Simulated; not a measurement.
# BiRbF7, PBE: a self-consistent calculation at fixed positions

Program: an electronic-structure code (development build), plane waves with its own PAW datasets. The cell is a crystal's, with a point defect. It was generated, and needn't be a real material.

## Input

Lengths are in Å, energies in eV and positions fractional. Keys for the starting density, mixing and convergence are left out.

```yaml
crystal:
  lattice:
    - [4.035929, 2.193209, 2.752507]
    - [-4.037167, 2.211874, 2.738521]
    - [0.015545, -4.341636, 2.691792]
  atoms:
    - { symbol: Bi, position: [0.00533, 0.002867, 0.998794] }
    - { symbol: Rb, position: [0.499603, 0.502887, 0.500987] }
    - { symbol: F, position: [0.711712, 0.786371, 0.097423] }
    - { symbol: F, position: [0.100183, 0.720423, 0.793652] }
    - { symbol: F, position: [0.780185, 0.107288, 0.713263] }
    - { symbol: F, position: [0.286076, 0.209886, 0.896965] }
    - { symbol: F, position: [0.896501, 0.279277, 0.202466] }
    - { symbol: F, position: [0.208873, 0.894213, 0.286884] }
    - { symbol: F, position: [0.008167, 0.565181, 0.13079] }
kpoints:
  mp_grid: { grid: [4, 4, 4], shift: [0.0, 0.5, 0.0] }
magnetization:
  spin_polarized: false
scf:
  occupations: { method: fermi_dirac }
hamiltonian:
  pseudopotentials: { kind: paw }
  xc: pbe
basis:
  ecutwfc: 420
```

## Result

- Free energy: -21316.1456 eV per cell, -2368.4606 eV per atom (its zero depends on the PAW datasets)
- Energy extrapolated to zero smearing: -21316.0777 eV per cell
- Valence electrons: 73
- k-points at the start of the run: 32
- Spin: not polarised

Electrons near each atom are the smooth valence density's integral over a sphere (radii in Å: Bi 1.40, Rb 1.40, F 0.96). The spheres may overlap, only waves up to 11 Å⁻¹ are summed, and the values aren't ionic charges.

| Atom | Electrons |
|---|---|
| Bi 1 | 13.91 |
| Rb 2 | 7.44 |
| F 3 | 6.74 |
| F 4 | 6.75 |
| F 5 | 6.71 |
| F 6 | 6.77 |
| F 7 | 6.75 |
| F 8 | 6.73 |
| F 9 | 6.62 |

Long-wave Fourier components of the smooth valence density, as its integral over the cell times exp(-iG·r), in electrons:

| h k l | d, Å | Re | Im |
|---|---|---|---|
| 1 0 0 | 5.285 | 21.5 | -0.55 |
| 0 1 0 | 5.282 | 9.81 | 2.60 |
| 0 0 1 | 5.071 | 20.2 | -4.25 |
| 1 -1 0 | 4.037 | 6.35 | -2.52 |
| 0 1 -1 | 3.846 | 5.98 | -2.71 |
| 1 0 -1 | 3.830 | 16.6 | 4.22 |
| 1 0 1 | 3.509 | 19.6 | -4.68 |
| 0 1 1 | 3.496 | 14.3 | 5.34 |
| 1 1 0 | 3.494 | 11.1 | 2.28 |
| 1 -1 1 | 3.167 | 6.03 | 2.20 |
| 1 -1 -1 | 3.149 | 7.98 | -4.94 |
| 1 1 -1 | 3.055 | 5.00 | -2.25 |
| 1 1 1 | 2.727 | -22.1 | 4.01 |
| 2 0 0 | 2.642 | -0.13 | -1.70 |

This state isn't known to be the ground state.
